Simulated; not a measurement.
# Hg2Ce2Cs2Se6, r2SCAN: a self-consistent calculation at fixed positions

Program: an electronic-structure code (development build), plane waves with its own PAW datasets. The cell is strained, with displaced atoms. It was generated, and needn't be a real material.

## Input

Lengths are in Å, energies in eV and positions fractional. Keys for the starting density, mixing and convergence are left out.

```yaml
crystal:
  lattice:
    - [4.446482, -0.016505, 0.027727]
    - [2.253001, -7.994938, 0.055682]
    - [-0.07177, 0.060034, -11.056496]
  atoms:
    - { symbol: Hg, position: [0.385102, 0.106587, 0.760391] }
    - { symbol: Hg, position: [0.538748, 0.945581, 0.241655] }
    - { symbol: Ce, position: [0.923248, 0.991372, 0.004761] }
    - { symbol: Ce, position: [0.018986, 0.991318, 0.490565] }
    - { symbol: Cs, position: [0.764935, 0.48339, 0.740033] }
    - { symbol: Cs, position: [0.243264, 0.501246, 0.280704] }
    - { symbol: Se, position: [0.426423, 0.237912, 0.961382] }
    - { symbol: Se, position: [0.611147, 0.770813, 0.453664] }
    - { symbol: Se, position: [0.616362, 0.757172, 0.05408] }
    - { symbol: Se, position: [0.373452, 0.227862, 0.529122] }
    - { symbol: Se, position: [0.127563, 0.849986, 0.756225] }
    - { symbol: Se, position: [0.89784, 0.135162, 0.245658] }
kpoints:
  mp_grid: { grid: [4, 3, 2], shift: [0.0, 0.5, 0.0] }
magnetization:
  spin_polarized: false
scf:
  occupations: { method: gaussian, width: 0.039 }
  lower_state_search: standard
hamiltonian:
  pseudopotentials: { kind: paw }
  xc: r2scan
basis:
  ecutwfc: 500
```

## Result

- Free energy: -85090.7712 eV per cell, -7090.8976 eV per atom (its zero depends on the PAW datasets)
- Energy extrapolated to zero smearing: -85090.7528 eV per cell
- Valence electrons: 178
- k-points at the start of the run: 14
- Spin: not polarised

Electrons near each atom are the smooth valence density's integral over a sphere (radii in Å: Hg 1.40, Ce 1.40, Cs 1.40, Se 1.40). The spheres may overlap, only waves up to 11 Å⁻¹ are summed, and the values aren't ionic charges.

| Atom | Electrons |
|---|---|
| Hg 1 | 18.63 |
| Hg 2 | 18.72 |
| Ce 3 | 9.38 |
| Ce 4 | 9.28 |
| Cs 5 | 6.68 |
| Cs 6 | 6.68 |
| Se 7 | 15.19 |
| Se 8 | 15.13 |
| Se 9 | 15.13 |
| Se 10 | 15.07 |
| Se 11 | 15.02 |
| Se 12 | 15.16 |

Long-wave Fourier components of the smooth valence density, as the integral over the cell of the density times exp(-iG·r), in electrons:

| h k l | d, Å | Re | Im |
|---|---|---|---|
| 0 0 1 | 11.055 | 0.81 | -3.92 |
| 0 1 0 | 7.986 | 62.1 | -3.91 |
| 0 1 -1 | 6.507 | -8.17 | 4.70 |
| 0 1 1 | 6.441 | 12.1 | -5.11 |
| 0 0 2 | 5.528 | -8.21 | 3.25 |
| 0 1 -2 | 4.568 | -17.4 | 2.66 |
| 0 1 2 | 4.523 | -11.6 | 2.00 |
| 1 1 0 | 4.291 | -28.4 | 0.84 |
| 1 0 0 | 4.275 | -34.0 | -3.65 |
| 1 1 -1 | 4.021 | 7.91 | 4.03 |
| 1 0 -1 | 4.000 | -33.0 | 4.31 |
| 0 2 0 | 3.993 | -18.0 | -4.27 |
| 1 1 1 | 3.980 | -2.84 | 8.04 |
| 1 0 1 | 3.975 | 25.9 | 10.8 |

This state isn't known to be the ground state. Spin polarisation was switched off, and a magnetic state may lie much lower.
